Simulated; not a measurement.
# P2Co2Nb8, a composed functional +U: a self-consistent calculation at fixed positions

Program: an electronic-structure code (development build), plane waves with its own PAW datasets. The cell matches entry 1533943 of the Crystallography Open Database, at 0.992 times its volume per atom.

## Input

Lengths are in Å, energies in eV and positions fractional. Keys for the starting density, mixing and convergence are left out.

```yaml
crystal:
  lattice:
    - [6.101485, 0.0, 0.0]
    - [0.0, 6.101485, 0.0]
    - [0.0, 0.0, 4.982513]
  atoms:
    - { symbol: P, position: [0.5, 0.5, 0.25] }
    - { symbol: P, position: [0.5, 0.5, 0.75] }
    - { symbol: Co, position: [0.0, 0.0, 0.25] }
    - { symbol: Co, position: [0.0, 0.0, 0.75] }
    - { symbol: Nb, position: [0.162, 0.662, 0.0] }
    - { symbol: Nb, position: [0.338, 0.162, 0.0] }
    - { symbol: Nb, position: [0.838, 0.338, 0.0] }
    - { symbol: Nb, position: [0.662, 0.838, 0.0] }
    - { symbol: Nb, position: [0.162, 0.338, 0.5] }
    - { symbol: Nb, position: [0.338, 0.838, 0.5] }
    - { symbol: Nb, position: [0.838, 0.662, 0.5] }
    - { symbol: Nb, position: [0.662, 0.162, 0.5] }
kpoints:
  mp_grid: { grid: [3, 3, 4], shift: [0.0, 0.0, 0.0] }
magnetization:
  spin_polarized: false
scf:
  occupations: { method: fermi_dirac }
  lower_state_search: "off"
hamiltonian:
  pseudopotentials: { kind: paw }
  xc:
    exchange: { pbe: { weight: 1.0, kappa: 0.864, mu: 0.1668 } }
    correlation: lyp
  hubbard:
    projectors: all-electron-ortho-atomic
    sites: [{ species: Co, l: d, u_eff: 4.96 }]
basis:
  ecutwfc: 420
```

## Result

- Free energy: -47832.7223 eV per cell, -3986.0602 eV per atom (its zero depends on the PAW datasets)
- Energy extrapolated to zero smearing: -47832.5423 eV per cell
- Valence electrons: 148
- k-points at the start of the run: 9
- Spin: not polarised

Electrons near each atom are the smooth valence density's integral over a sphere (radii in Å: P 1.39, Co 1.39, Nb 1.40). The spheres may overlap, only waves up to 11 Å⁻¹ are summed, and the values aren't ionic charges.

| Atom | Electrons |
|---|---|
| P 1 | 5.29 |
| P 2 | 5.29 |
| Co 3 | 17.38 |
| Co 4 | 17.38 |
| Nb 5 | 11.49 |
| Nb 6 | 11.49 |
| Nb 7 | 11.49 |
| Nb 8 | 11.49 |
| Nb 9 | 11.49 |
| Nb 10 | 11.49 |
| Nb 11 | 11.49 |
| Nb 12 | 11.49 |

Eigenvalues of the Hubbard occupation matrices (for one spin):

- Co 3 3d: 0.65 0.78 0.82 0.87 0.87
- Co 4 3d: 0.65 0.78 0.82 0.87 0.87

Long-wave Fourier components of the smooth valence density, as its integral over the cell times exp(-iG·r), in electrons:

| h k l | d, Å | Re | Im |
|---|---|---|---|
| 0 1 0 | 6.101 | 23.8 | 0.00 |
| 1 0 0 | 6.101 | 23.8 | 0.00 |
| 1 1 0 | 4.314 | 14.8 | 0.00 |
| 1 -1 0 | 4.314 | 14.8 | 0.00 |
| 0 2 0 | 3.051 | 4.41 | 0.00 |
| 2 0 0 | 3.051 | 4.41 | 0.00 |
| 1 2 0 | 2.729 | 21.3 | 0.00 |
| 1 -2 0 | 2.729 | 21.3 | 0.00 |
| 2 1 0 | 2.729 | 21.3 | 0.00 |
| 2 -1 0 | 2.729 | 21.3 | 0.00 |
| 0 0 2 | 2.491 | 17.6 | 0.00 |
| 1 2 1 | 2.393 | -30.5 | 0.00 |
| 1 2 -1 | 2.393 | -30.5 | 0.00 |
| 1 -2 1 | 2.393 | 30.5 | 0.00 |

This state isn't known to be the ground state.
